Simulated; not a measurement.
# InEr, ωPBEh: a self-consistent calculation at fixed positions

Program: an electronic-structure code (development build), plane waves with its own PAW datasets. The cell matches entry 2310306 of the Crystallography Open Database, at 1.013 times its volume per atom.

## Input

Lengths are in Å, energies in eV and positions fractional. Keys for the starting density, mixing and convergence are left out.

```yaml
crystal:
  lattice:
    - [3.7607266, 0.0, 0.0]
    - [0.0, 3.7607266, 0.0]
    - [0.0, 0.0, 3.7607266]
  atoms:
    - { symbol: In, position: [0.5, 0.5, 0.5] }
    - { symbol: Er, position: [0.0, 0.0, 0.0], spin: 3.0 }
kpoints:
  mp_grid: { grid: [3, 3, 3], shift: [0, 0, 0] }
magnetization:
  spin_polarized: true
scf:
  occupations: { method: fermi_dirac }
hamiltonian:
  pseudopotentials: { kind: paw }
  xc: wpbeh
basis:
  ecutwfc: 420
```

## Result

The hybrid ran on the mesh above. Its free energy and density were then corrected to a 5×5×5 mesh, by adding the change that a PBE run showed between the two meshes.

- Free energy: -17679.1352 eV per cell, -8839.5676 eV per atom (its zero depends on the PAW datasets)
- Valence electrons: 35
- Spin: collinear
- Total spin moment of the cell: about 3.6 μB

Electrons near each atom are the smooth valence density's integral over a sphere (radii in Å: In 1.40, Er 1.40). The spheres may overlap, only waves up to 11 Å⁻¹ are summed, and the values aren't ionic charges. The spin moments are the program's own, from other spheres that don't overlap.

| Atom | Electrons | Spin moment, μB |
|---|---|---|
| In 1 | 11.53 | 0.06 |
| Er 2 | 19.73 | 3.23 |

Long-wave Fourier components of the smooth valence density, as its integral over the cell times exp(-iG·r), in electrons:

| h k l | d, Å | Re | Im |
|---|---|---|---|
| 0 0 1 | 3.761 | 7.24 | 0.00 |
| 0 1 0 | 3.761 | 7.24 | 0.00 |
| 1 0 0 | 3.761 | 7.24 | 0.00 |
| 0 1 1 | 2.659 | 19.8 | 0.00 |
| 0 1 -1 | 2.659 | 19.8 | 0.00 |
| 1 0 1 | 2.659 | 19.8 | 0.00 |
| 1 0 -1 | 2.659 | 19.8 | 0.00 |
| 1 1 0 | 2.659 | 19.8 | 0.00 |
| 1 -1 0 | 2.659 | 19.8 | 0.00 |
| 1 1 1 | 2.171 | 5.80 | 0.00 |
| 1 1 -1 | 2.171 | 5.80 | 0.00 |
| 1 -1 1 | 2.171 | 5.80 | 0.00 |
| 1 -1 -1 | 2.171 | 5.80 | 0.00 |
| 0 0 2 | 1.880 | 13.8 | 0.00 |

This state isn't known to be the ground state. A hybrid can settle in a wrong state on a partly filled d or f shell, so these values are doubtful.
